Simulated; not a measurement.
# RhNi2B6Yb2, PBE: a self-consistent calculation at fixed positions

Program: an electronic-structure code (development build), plane waves with its own PAW datasets. The cell is a crystal's, with a point defect. It was generated, and needn't be a real material.

## Input

Lengths are in Å, energies in eV and positions fractional. Keys for the starting density, mixing and convergence are left out.

```yaml
crystal:
  lattice:
    - [3.714623, 4.209236, 0.020975]
    - [3.759013, -4.248586, -0.018742]
    - [-0.001008, -0.015893, -3.374252]
  atoms:
    - { symbol: Rh, position: [0.209198, 0.198794, 0.995072], spin: 1.0 }
    - { symbol: Ni, position: [0.777171, 0.794575, 0.00412], spin: 2.0 }
    - { symbol: B, position: [0.383052, 0.072487, 0.485728] }
    - { symbol: B, position: [0.632118, 0.913114, 0.473768] }
    - { symbol: B, position: [0.075093, 0.394456, 0.481552] }
    - { symbol: B, position: [0.901541, 0.622223, 0.440675] }
    - { symbol: B, position: [0.360702, 0.374787, 0.506855] }
    - { symbol: B, position: [0.652339, 0.649982, 0.505947] }
    - { symbol: Yb, position: [0.283798, 0.702469, 0.003797], spin: 1.0 }
    - { symbol: Yb, position: [0.692639, 0.274299, 0.984401], spin: 1.0 }
    - { symbol: Ni, position: [0.994932, 0.999277, 0.512416], spin: 2.0 }
kpoints:
  mp_grid: { grid: [3, 3, 5], shift: [0.5, 0.0, 0.0] }
magnetization:
  spin_polarized: true
scf:
  occupations: { method: cold, width: 0.0376 }
hamiltonian:
  pseudopotentials: { kind: paw }
  xc: pbe
basis:
  ecutwfc: 420
```

## Result

- Free energy: -46609.6124 eV per cell, -4237.2375 eV per atom (its zero depends on the PAW datasets)
- Energy extrapolated to zero smearing: -46609.6116 eV per cell
- Valence electrons: 119
- k-points at the start of the run: 23
- Spin: collinear
- Total spin moment of the cell: about 0.0 μB

Electrons near each atom are the smooth valence density's integral over a sphere (radii in Å: Rh 1.40, Ni 1.38, B 1.15, Yb 1.40). The spheres may overlap, only waves up to 11 Å⁻¹ are summed, and the values aren't ionic charges. The spin moments are the program's own, from other spheres that don't overlap.

| Atom | Electrons | Spin moment, μB |
|---|---|---|
| Rh 1 | 17.29 | 0.00 |
| Ni 2 | 18.89 | 0.00 |
| B 3 | 3.42 | 0.00 |
| B 4 | 3.62 | 0.00 |
| B 5 | 3.43 | 0.00 |
| B 6 | 3.64 | 0.00 |
| B 7 | 3.57 | 0.00 |
| B 8 | 3.92 | 0.00 |
| Yb 9 | 22.34 | 0.01 |
| Yb 10 | 22.35 | 0.01 |
| Ni 11 | 18.62 | 0.00 |

Long-wave Fourier components of the smooth valence density, as its integral over the cell times exp(-iG·r), in electrons:

| h k l | d, Å | Re | Im |
|---|---|---|---|
| 0 1 0 | 5.630 | 13.7 | 1.88 |
| 1 0 0 | 5.571 | 8.81 | 2.24 |
| 1 -1 0 | 4.229 | 12.0 | 1.32 |
| 1 1 0 | 3.737 | 19.4 | 5.66 |
| 0 0 1 | 3.374 | 36.9 | 1.27 |
| 0 1 1 | 2.901 | -9.17 | 3.15 |
| 1 0 -1 | 2.895 | -15.2 | 1.43 |
| 0 1 -1 | 2.887 | -14.9 | 1.10 |
| 1 0 1 | 2.878 | -17.0 | 1.83 |
| 0 2 0 | 2.815 | -32.8 | -2.97 |
| 2 0 0 | 2.786 | -33.5 | -3.36 |
| 1 -1 -1 | 2.650 | -18.6 | -0.01 |
| 1 -2 0 | 2.647 | 39.4 | -4.58 |
| 2 -1 0 | 2.628 | 34.8 | 6.04 |

This state isn't known to be the ground state.
